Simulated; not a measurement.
# ZrHC3O3, r2SCAN: a self-consistent calculation at fixed positions

Program: an electronic-structure code (development build), plane waves with its own PAW datasets. The system is an isolated atom, molecule or cluster in a periodic box.

## Input

Lengths are in Å, energies in eV and positions fractional. Keys for the starting density, mixing and convergence are left out.

```yaml
crystal:
  lattice:
    - [13.428097, 0.0, 0.0]
    - [0.0, 13.428097, 0.0]
    - [0.0, 0.0, 13.428097]
  atoms:
    - { symbol: Zr, position: [0.5, 0.5, 0.5] }
    - { symbol: H, position: [0.589504369, 0.589504369, 0.589504369] }
    - { symbol: C, position: [0.599632132, 0.400367868, 0.400367868] }
    - { symbol: O, position: [0.649077174, 0.350922826, 0.350922826] }
    - { symbol: C, position: [0.400367868, 0.599632132, 0.400367868] }
    - { symbol: O, position: [0.350922826, 0.649077174, 0.350922826] }
    - { symbol: C, position: [0.400367868, 0.400367868, 0.599632132] }
    - { symbol: O, position: [0.350922826, 0.350922826, 0.649077174] }
kpoints:
  mp_grid: { grid: [1, 1, 1], shift: [0.0, 0.0, 0.0] }
magnetization:
  spin_polarized: false
scf:
  occupations: { method: fermi_dirac }
  lower_state_search: "off"
hamiltonian:
  pseudopotentials: { kind: paw }
  xc: r2scan
basis:
  ecutwfc: 500
```

## Result

- Free energy: -6664.7309 eV per cell, -833.0914 eV per atom (its zero depends on the PAW datasets)
- Energy extrapolated to zero smearing: -6664.6166 eV per cell
- Valence electrons: 43
- k-points at the start of the run: 1
- Spin: not polarised

Electrons near each atom are the smooth valence density's integral over a sphere (radii in Å: Zr 1.40, H 0.66, C 1.06, O 0.95). The spheres may overlap, only waves up to 11 Å⁻¹ are summed, and the values aren't ionic charges.

| Atom | Electrons |
|---|---|
| Zr 1 | 9.98 |
| H 2 | 0.61 |
| C 3 | 4.77 |
| O 4 | 5.98 |
| C 5 | 4.77 |
| O 6 | 5.98 |
| C 7 | 4.77 |
| O 8 | 5.98 |

Long-wave Fourier components of the smooth valence density, as its integral over the cell times exp(-iG·r), in electrons:

| h k l | d, Å | Re | Im |
|---|---|---|---|
| 0 0 1 | 13.428 | -32.1 | -6.43 |
| 0 1 0 | 13.428 | -32.1 | -6.43 |
| 1 0 0 | 13.428 | -32.1 | -6.43 |
| 0 1 1 | 9.495 | 29.8 | 8.11 |
| 0 1 -1 | 9.495 | 20.3 | 0.00 |
| 1 0 1 | 9.495 | 29.8 | 8.11 |
| 1 0 -1 | 9.495 | 20.3 | 0.00 |
| 1 1 0 | 9.495 | 29.8 | 8.11 |
| 1 -1 0 | 9.495 | 20.3 | 0.00 |
| 1 1 1 | 7.753 | -29.2 | -19.3 |
| 1 1 -1 | 7.753 | -17.4 | 8.83 |
| 1 -1 1 | 7.753 | -17.4 | 8.83 |
| 1 -1 -1 | 7.753 | -17.4 | -8.83 |
| 0 0 2 | 6.714 | 8.65 | 7.71 |

This state isn't known to be the ground state.
